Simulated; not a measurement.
# Cd6Y2, PBE: a self-consistent calculation at fixed positions

Program: an electronic-structure code (development build), plane waves with its own PAW datasets. The cell is strained, with displaced atoms. It was generated, and needn't be a real material.

## Input

Lengths are in Å, energies in eV and positions fractional. Keys for the starting density, mixing and convergence are left out.

```yaml
crystal:
  lattice:
    - [3.462928, 5.348499, -0.011038]
    - [3.495412, -5.369561, -0.001278]
    - [0.008457, 0.004345, -4.804365]
  atoms:
    - { symbol: Cd, position: [0.84571, 0.172031, 0.734142] }
    - { symbol: Cd, position: [0.169649, 0.820549, 0.267355] }
    - { symbol: "Y", position: [0.340722, 0.623031, 0.747902] }
    - { symbol: "Y", position: [0.635634, 0.389783, 0.242751] }
    - { symbol: Cd, position: [0.307219, 0.126863, 0.766299] }
    - { symbol: Cd, position: [0.670114, 0.88283, 0.243751] }
    - { symbol: Cd, position: [0.110133, 0.317569, 0.236976] }
    - { symbol: Cd, position: [0.878964, 0.689201, 0.751003] }
kpoints:
  mp_grid: { grid: [3, 3, 4], shift: [0.0, 0.5, 0.0] }
magnetization:
  spin_polarized: false
scf:
  occupations: { method: fermi_dirac }
  lower_state_search: "off"
hamiltonian:
  pseudopotentials: { kind: paw }
  xc: pbe
basis:
  ecutwfc: 420
```

## Result

- Free energy: -57226.2169 eV per cell, -7153.2771 eV per atom (its zero depends on the PAW datasets)
- Energy extrapolated to zero smearing: -57226.1683 eV per cell
- Valence electrons: 142
- k-points at the start of the run: 19
- Spin: not polarised

Electrons near each atom are the smooth valence density's integral over a sphere (radii in Å: Cd 1.40, Y 1.40). The spheres may overlap, only waves up to 11 Å⁻¹ are summed, and the values aren't ionic charges.

| Atom | Electrons |
|---|---|
| Cd 1 | 18.81 |
| Cd 2 | 18.83 |
| Y 3 | 8.90 |
| Y 4 | 8.86 |
| Cd 5 | 18.83 |
| Cd 6 | 18.83 |
| Cd 7 | 18.88 |
| Cd 8 | 18.86 |

Long-wave Fourier components of the smooth valence density, as the integral over the cell of the density times exp(-iG·r), in electrons:

| h k l | d, Å | Re | Im |
|---|---|---|---|
| 0 1 0 | 5.852 | 14.6 | 0.42 |
| 1 0 0 | 5.820 | 19.9 | -1.83 |
| 1 -1 0 | 5.359 | 2.82 | 2.92 |
| 0 0 1 | 4.804 | 0.62 | 0.03 |
| 0 1 1 | 3.717 | 10.9 | -1.32 |
| 1 0 1 | 3.712 | -9.73 | 2.18 |
| 0 1 -1 | 3.710 | -12.1 | -3.02 |
| 1 0 -1 | 3.698 | 6.48 | -4.50 |
| 1 -1 1 | 3.580 | 21.5 | 4.71 |
| 1 -1 -1 | 3.574 | -15.9 | -4.88 |
| 1 1 0 | 3.479 | -12.8 | -1.78 |
| 1 -2 0 | 3.186 | -22.9 | 5.04 |
| 2 -1 0 | 3.170 | -21.9 | 2.49 |
| 0 2 0 | 2.926 | -32.0 | -0.11 |

This state isn't known to be the ground state.
